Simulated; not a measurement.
# Ag2Na4Sb2, a composed functional: a self-consistent calculation at fixed positions

Program: an electronic-structure code (development build), plane waves with its own PAW datasets. The cell is a crystal's, with a point defect. It was generated, and needn't be a real material.

## Input

Lengths are in Å, energies in eV and positions fractional. Keys for the starting density, mixing and convergence are left out.

```yaml
crystal:
  lattice:
    - [4.61866, 3.939279, 0.007861]
    - [4.63748, -3.961407, 0.0251]
    - [-0.020478, 0.012593, -5.778439]
  atoms:
    - { symbol: Ag, position: [0.655374, 0.964745, 0.731787] }
    - { symbol: Na, position: [0.316834, 0.981386, 0.254105] }
    - { symbol: Na, position: [0.960384, 0.686374, 0.281723] }
    - { symbol: Na, position: [0.004883, 0.341516, 0.7265] }
    - { symbol: Na, position: [0.460426, 0.507918, 0.994669] }
    - { symbol: Ag, position: [0.470171, 0.528686, 0.471638] }
    - { symbol: Sb, position: [0.191734, 0.815559, 0.743028] }
    - { symbol: Sb, position: [0.767775, 0.218109, 0.234015] }
kpoints:
  mp_grid: { grid: [3, 3, 3], shift: [0.0, 0.0, 0.5] }
magnetization:
  spin_polarized: false
scf:
  occupations: { method: fermi_dirac }
  lower_state_search: "off"
hamiltonian:
  pseudopotentials: { kind: paw }
  xc: { exchange: r2scan, correlation: pbe }
basis:
  ecutwfc: 500
```

## Result

- Free energy: -34160.9215 eV per cell, -4270.1152 eV per atom (its zero depends on the PAW datasets)
- Energy extrapolated to zero smearing: -34160.9191 eV per cell
- Valence electrons: 104
- k-points at the start of the run: 14
- Spin: not polarised

Electrons near each atom are the smooth valence density's integral over a sphere (radii in Å: Ag 1.40, Na 1.40, Sb 1.40). The spheres may overlap, only waves up to 11 Å⁻¹ are summed, and the values aren't ionic charges.

| Atom | Electrons |
|---|---|
| Ag 1 | 17.83 |
| Na 2 | 8.25 |
| Na 3 | 8.24 |
| Na 4 | 8.21 |
| Na 5 | 8.48 |
| Ag 6 | 18.08 |
| Sb 7 | 13.17 |
| Sb 8 | 13.13 |

Long-wave Fourier components of the smooth valence density, as the integral over the cell of the density times exp(-iG·r), in electrons:

| h k l | d, Å | Re | Im |
|---|---|---|---|
| 0 1 0 | 6.023 | 0.12 | 7.95 |
| 1 0 0 | 5.995 | -15.3 | 4.09 |
| 0 0 1 | 5.778 | -12.8 | 6.10 |
| 1 1 0 | 4.628 | 24.2 | 5.48 |
| 0 1 -1 | 4.186 | 17.0 | -15.6 |
| 1 0 -1 | 4.163 | 2.02 | 0.93 |
| 1 0 1 | 4.158 | 9.82 | 0.99 |
| 0 1 1 | 4.153 | -3.80 | 6.17 |
| 1 -1 0 | 3.950 | -11.4 | 9.76 |
| 1 1 -1 | 3.625 | 0.08 | 10.4 |
| 1 1 1 | 3.600 | -7.49 | -9.93 |
| 1 -1 1 | 3.268 | -25.5 | -6.61 |
| 1 -1 -1 | 3.255 | 15.3 | 0.68 |
| 0 2 0 | 3.012 | 14.9 | 6.15 |

This state isn't known to be the ground state.
